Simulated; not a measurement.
# Mn2Mo4S8, a composed functional: a self-consistent calculation at fixed positions

Program: an electronic-structure code (development build), plane waves with its own PAW datasets. The cell is a known structure type with other elements put in, at an estimated volume. It was generated, and needn't be a real material.

## Input

Lengths are in Å, energies in eV and positions fractional. Keys for the starting density, mixing and convergence are left out.

```yaml
crystal:
  lattice:
    - [0.0, 5.167756, 5.167756]
    - [5.167756, 0.0, 5.167756]
    - [5.167756, 5.167756, 0.0]
  atoms:
    - { symbol: Mn, position: [0.0, 0.0, 0.0] }
    - { symbol: Mn, position: [0.25, 0.25, 0.25] }
    - { symbol: Mo, position: [0.625, 0.625, 0.625] }
    - { symbol: Mo, position: [0.125, 0.625, 0.625] }
    - { symbol: Mo, position: [0.625, 0.625, 0.125] }
    - { symbol: Mo, position: [0.625, 0.125, 0.625] }
    - { symbol: S, position: [0.3863, 0.3863, 0.3863] }
    - { symbol: S, position: [0.4089, 0.8637, 0.8637] }
    - { symbol: S, position: [0.3863, 0.3863, 0.8411] }
    - { symbol: S, position: [0.8637, 0.4089, 0.8637] }
    - { symbol: S, position: [0.8411, 0.3863, 0.3863] }
    - { symbol: S, position: [0.8637, 0.8637, 0.8637] }
    - { symbol: S, position: [0.3863, 0.8411, 0.3863] }
    - { symbol: S, position: [0.8637, 0.8637, 0.4089] }
kpoints:
  mp_grid: { grid: [3, 3, 3], shift: [0.0, 0.0, 0.0] }
magnetization:
  spin_polarized: false
scf:
  occupations: { method: cold, width: 0.1911 }
  lower_state_search: "off"
hamiltonian:
  pseudopotentials: { kind: paw }
  xc: { exchange: { rpw86: 0.89, b88: 0.11 }, correlation: lyp }
basis:
  ecutwfc: 420
```

## Result

- Free energy: -35143.9941 eV per cell, -2510.2853 eV per atom (its zero depends on the PAW datasets)
- Energy extrapolated to zero smearing: -35144.0042 eV per cell
- Valence electrons: 134
- k-points at the start of the run: 4
- Spin: not polarised

Electrons near each atom are the smooth valence density's integral over a sphere (radii in Å: Mn 1.40, Mo 1.40, S 1.32). The spheres may overlap, only waves up to 11 Å⁻¹ are summed, and the values aren't ionic charges.

| Atom | Electrons |
|---|---|
| Mn 1 | 14.23 |
| Mn 2 | 14.23 |
| Mo 3 | 12.63 |
| Mo 4 | 12.63 |
| Mo 5 | 12.63 |
| Mo 6 | 12.63 |
| S 7 | 5.53 |
| S 8 | 5.53 |
| S 9 | 5.53 |
| S 10 | 5.53 |
| S 11 | 5.53 |
| S 12 | 5.53 |
| S 13 | 5.53 |
| S 14 | 5.53 |

Long-wave Fourier components of the smooth valence density, as its integral over the cell times exp(-iG·r), in electrons:

| h k l | d, Å | Re | Im |
|---|---|---|---|
| 0 0 1 | 5.967 | -6.10 | 6.10 |
| 0 1 0 | 5.967 | -6.10 | 6.10 |
| 1 0 0 | 5.967 | -6.10 | 6.10 |
| 1 1 1 | 5.967 | -6.10 | -6.10 |
| 0 1 -1 | 3.654 | 23.5 | 0.00 |
| 1 0 -1 | 3.654 | 23.5 | 0.00 |
| 1 1 2 | 3.654 | 23.5 | 0.00 |
| 1 2 1 | 3.654 | 23.5 | 0.00 |
| 1 -1 0 | 3.654 | 23.5 | 0.00 |
| 2 1 1 | 3.654 | 23.5 | 0.00 |
| 0 1 2 | 3.116 | 21.4 | 21.4 |
| 0 2 1 | 3.116 | 21.4 | 21.4 |
| 1 0 2 | 3.116 | 21.4 | 21.4 |
| 1 1 -1 | 3.116 | 21.4 | -21.4 |

This state isn't known to be the ground state.
